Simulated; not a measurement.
# Cu2SnHo, PBE: a self-consistent calculation at fixed positions

Program: an electronic-structure code (development build), plane waves with its own PAW datasets. The cell is a known structure type with other elements put in, then strained and with its atoms displaced. It was generated, and needn't be a real material.

## Input

Lengths are in Å, energies in eV and positions fractional. Keys for the starting density, mixing and convergence are left out.

```yaml
crystal:
  lattice:
    - [-0.134955, 3.277119, 3.355792]
    - [3.067709, -0.050707, 3.271544]
    - [3.174319, 3.299481, -0.157317]
  atoms:
    - { symbol: Cu, position: [0.277307, 0.21812, 0.242084] }
    - { symbol: Cu, position: [0.793228, 0.732259, 0.735626] }
    - { symbol: Sn, position: [0.996196, 0.003204, 0.012329] }
    - { symbol: Ho, position: [0.489195, 0.4765, 0.525927] }
kpoints:
  mp_grid: { grid: [5, 5, 5], shift: [0.5, 0.0, 0.0] }
magnetization:
  spin_polarized: true
scf:
  occupations: { method: fermi_dirac }
hamiltonian:
  pseudopotentials: { kind: paw }
  xc: pbe
basis:
  ecutwfc: 420
```

## Result

- Free energy: -30595.0436 eV per cell, -7648.7609 eV per atom (its zero depends on the PAW datasets)
- Energy extrapolated to zero smearing: -30594.9851 eV per cell
- Valence electrons: 73
- k-points at the start of the run: 63
- Spin: collinear
- Total spin moment of the cell: about 3.5 μB

Electrons near each atom are the smooth valence density's integral over a sphere (radii in Å: Cu 1.40, Sn 1.40, Ho 1.40). The spheres may overlap, only waves up to 11 Å⁻¹ are summed, and the values aren't ionic charges. The spin moments are the program's own, from other spheres that don't overlap.

| Atom | Electrons | Spin moment, μB |
|---|---|---|
| Cu 1 | 18.57 | -0.01 |
| Cu 2 | 18.58 | -0.01 |
| Sn 3 | 12.36 | -0.01 |
| Ho 4 | 19.03 | 3.56 |

Long-wave Fourier components of the smooth valence density, as its integral over the cell times exp(-iG·r), in electrons:

| h k l | d, Å | Re | Im |
|---|---|---|---|
| 0 0 1 | 3.912 | -6.34 | 1.76 |
| 1 0 0 | 3.881 | -4.25 | -1.20 |
| 0 1 0 | 3.747 | -4.22 | -2.25 |
| 1 1 1 | 3.672 | -8.08 | -1.52 |
| 1 1 0 | 3.385 | -7.19 | 5.19 |
| 1 0 1 | 3.313 | -6.86 | 2.75 |
| 0 1 1 | 3.182 | -6.59 | -7.77 |
| 1 0 -1 | 2.408 | 42.3 | -4.20 |
| 0 1 -1 | 2.394 | 42.9 | 6.02 |
| 2 1 1 | 2.342 | 41.9 | -4.44 |
| 1 -1 0 | 2.306 | 40.4 | -9.89 |
| 1 1 2 | 2.284 | 41.7 | -0.25 |
| 1 2 1 | 2.238 | 40.5 | 5.45 |
| 1 1 -1 | 2.080 | -1.00 | -3.55 |

This state isn't known to be the ground state. An open f shell has many self-consistent states, and a run often ends in a higher one.
